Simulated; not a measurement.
# TiO2Ni, PBE: a self-consistent calculation at fixed positions

Program: an electronic-structure code (development build), plane waves with its own PAW datasets. The cell is a known structure type with other elements put in, at an estimated volume. It was generated, and needn't be a real material.

## Input

Lengths are in Å, energies in eV and positions fractional. Keys for the starting density, mixing and convergence are left out.

```yaml
crystal:
  lattice:
    - [2.96466334, 0.0, 0.0]
    - [-1.48233117, 2.56747387, 0.0]
    - [0.0, -1.71164559, 5.68325217]
  atoms:
    - { symbol: Ti, position: [0.0, 0.0, 0.0], spin: 1, spin_axis: [1.0, 0.0, 0.0] }
    - { symbol: O, position: [0.10792, 0.21584, 0.32376] }
    - { symbol: O, position: [0.89208, 0.78416, 0.67624] }
    - { symbol: Ni, position: [0.5, 0.0, 0.5], spin: 2, spin_axis: [1.0, 0.0, 0.0] }
kpoints:
  mp_grid: { grid: [7, 7, 3], shift: [0.0, 0.5, 0.5] }
magnetization:
  noncollinear: true
  spin_orbit: false
  spin_spiral: { q: [-0.178, -0.036, -0.276] }
scf:
  occupations: { method: gaussian, width: 0.0215 }
hamiltonian:
  pseudopotentials: { kind: paw }
  xc: pbe
basis:
  ecutwfc: 420
```

## Result

- Free energy: -9473.9012 eV per cell, -2368.4753 eV per atom (its zero depends on the PAW datasets)
- Energy extrapolated to zero smearing: -9473.9011 eV per cell
- Valence electrons: 42
- k-points at the start of the run: 74
- Spin: spinor wavefunctions

Electrons near each atom are the smooth valence density's integral over a sphere (radii in Å: Ti 1.40, O 0.95, Ni 1.38). The spheres may overlap, only waves up to 11 Å⁻¹ are summed, and the values aren't ionic charges. The spin moments are the program's own, under a smooth weight round each atom that overlaps its neighbours', so an atom can show some of a neighbour's spin and they needn't add up to the total. Each is in the spiral's frame at its atom.

| Atom | Electrons | Spin moment (x, y, z), μB |
|---|---|---|
| Ti 1 | 11.59 | 0.06, 0.00, 0.00 |
| O 2 | 5.77 | 0.21, -0.10, 0.00 |
| O 3 | 5.77 | 0.21, 0.10, 0.00 |
| Ni 4 | 18.21 | 1.38, 0.00, 0.00 |

Long-wave Fourier components of the smooth valence density, as its integral over the cell times exp(-iG·r), in electrons:

| h k l | d, Å | Re | Im |
|---|---|---|---|
| 0 0 1 | 5.683 | -11.2 | 0.00 |
| 0 0 2 | 2.842 | 14.9 | 0.00 |
| 0 1 -1 | 2.539 | 0.07 | 0.00 |
| 1 0 0 | 2.539 | 0.07 | 0.00 |
| 1 -1 0 | 2.539 | 0.06 | 0.00 |
| 0 1 0 | 2.458 | 19.9 | 0.00 |
| 1 0 -1 | 2.458 | 19.9 | 0.00 |
| 1 -1 1 | 2.458 | 19.9 | 0.00 |
| 0 1 -2 | 2.199 | 10.5 | 0.00 |
| 1 -1 -1 | 2.199 | 10.5 | 0.00 |
| 1 0 1 | 2.199 | 10.5 | 0.00 |
| 0 1 1 | 2.051 | -11.8 | 0.00 |
| 1 0 -2 | 2.051 | -11.8 | 0.00 |
| 1 -1 2 | 2.051 | -11.8 | 0.00 |

This state isn't known to be the ground state.
